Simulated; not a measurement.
# PdRb2Br6, r2SCAN: a self-consistent calculation at fixed positions

Program: an electronic-structure code (development build), plane waves with its own PAW datasets. The cell is strained, with displaced atoms. It was generated, and needn't be a real material.

## Input

Lengths are in Å, energies in eV and positions fractional. Keys for the starting density, mixing and convergence are left out.

```yaml
crystal:
  lattice:
    - [0.035541, 5.095184, 5.606832]
    - [5.04336, 0.309865, 5.332508]
    - [5.225505, 5.003004, 0.127721]
  atoms:
    - { symbol: Pd, position: [0.992519, 0.99896, 0.952736] }
    - { symbol: Rb, position: [0.25144, 0.272679, 0.206221] }
    - { symbol: Rb, position: [0.754778, 0.705304, 0.774755] }
    - { symbol: Br, position: [0.76887, 0.268618, 0.195622] }
    - { symbol: Br, position: [0.278178, 0.763397, 0.265061] }
    - { symbol: Br, position: [0.268236, 0.751704, 0.709602] }
    - { symbol: Br, position: [0.742677, 0.24375, 0.744957] }
    - { symbol: Br, position: [0.214138, 0.232409, 0.796055] }
    - { symbol: Br, position: [0.787412, 0.748772, 0.190271] }
kpoints:
  mp_grid: { grid: [3, 3, 3], shift: [0.5, 0.0, 0.0] }
magnetization:
  spin_polarized: false
scf:
  occupations: { method: gaussian, width: 0.0363 }
  lower_state_search: "off"
hamiltonian:
  pseudopotentials: { kind: paw }
  xc: r2scan
basis:
  ecutwfc: 500
```

## Result

- Free energy: -30307.3252 eV per cell, -3367.4806 eV per atom (its zero depends on the PAW datasets)
- Energy extrapolated to zero smearing: -30307.3251 eV per cell
- Valence electrons: 78
- k-points at the start of the run: 14
- Spin: not polarised

Electrons near each atom are the smooth valence density's integral over a sphere (radii in Å: Pd 1.40, Rb 1.40, Br 1.40). The spheres may overlap, only waves up to 11 Å⁻¹ are summed, and the values aren't ionic charges.

| Atom | Electrons |
|---|---|
| Pd 1 | 17.33 |
| Rb 2 | 7.47 |
| Rb 3 | 7.48 |
| Br 4 | 6.05 |
| Br 5 | 6.00 |
| Br 6 | 6.06 |
| Br 7 | 6.22 |
| Br 8 | 6.09 |
| Br 9 | 6.11 |

Long-wave Fourier components of the smooth valence density, as its integral over the cell times exp(-iG·r), in electrons:

| h k l | d, Å | Re | Im |
|---|---|---|---|
| 1 1 1 | 6.107 | 11.4 | 5.52 |
| 1 0 0 | 6.028 | 17.3 | 0.74 |
| 0 0 1 | 5.901 | 21.5 | 5.03 |
| 0 1 0 | 5.623 | 13.3 | -0.01 |
| 1 1 0 | 5.391 | 12.8 | -3.23 |
| 0 1 1 | 5.111 | 11.4 | 0.89 |
| 1 0 1 | 4.880 | 11.5 | 7.74 |
| 2 1 1 | 3.769 | 15.4 | 6.86 |
| 1 0 -1 | 3.767 | 17.0 | -0.82 |
| 1 2 1 | 3.654 | 14.0 | 3.75 |
| 1 1 2 | 3.612 | 12.9 | 8.64 |
| 0 1 -1 | 3.483 | 13.8 | -6.26 |
| 1 -1 0 | 3.453 | 14.7 | -0.06 |
| 2 1 0 | 3.293 | 9.22 | 1.29 |

This state isn't known to be the ground state.
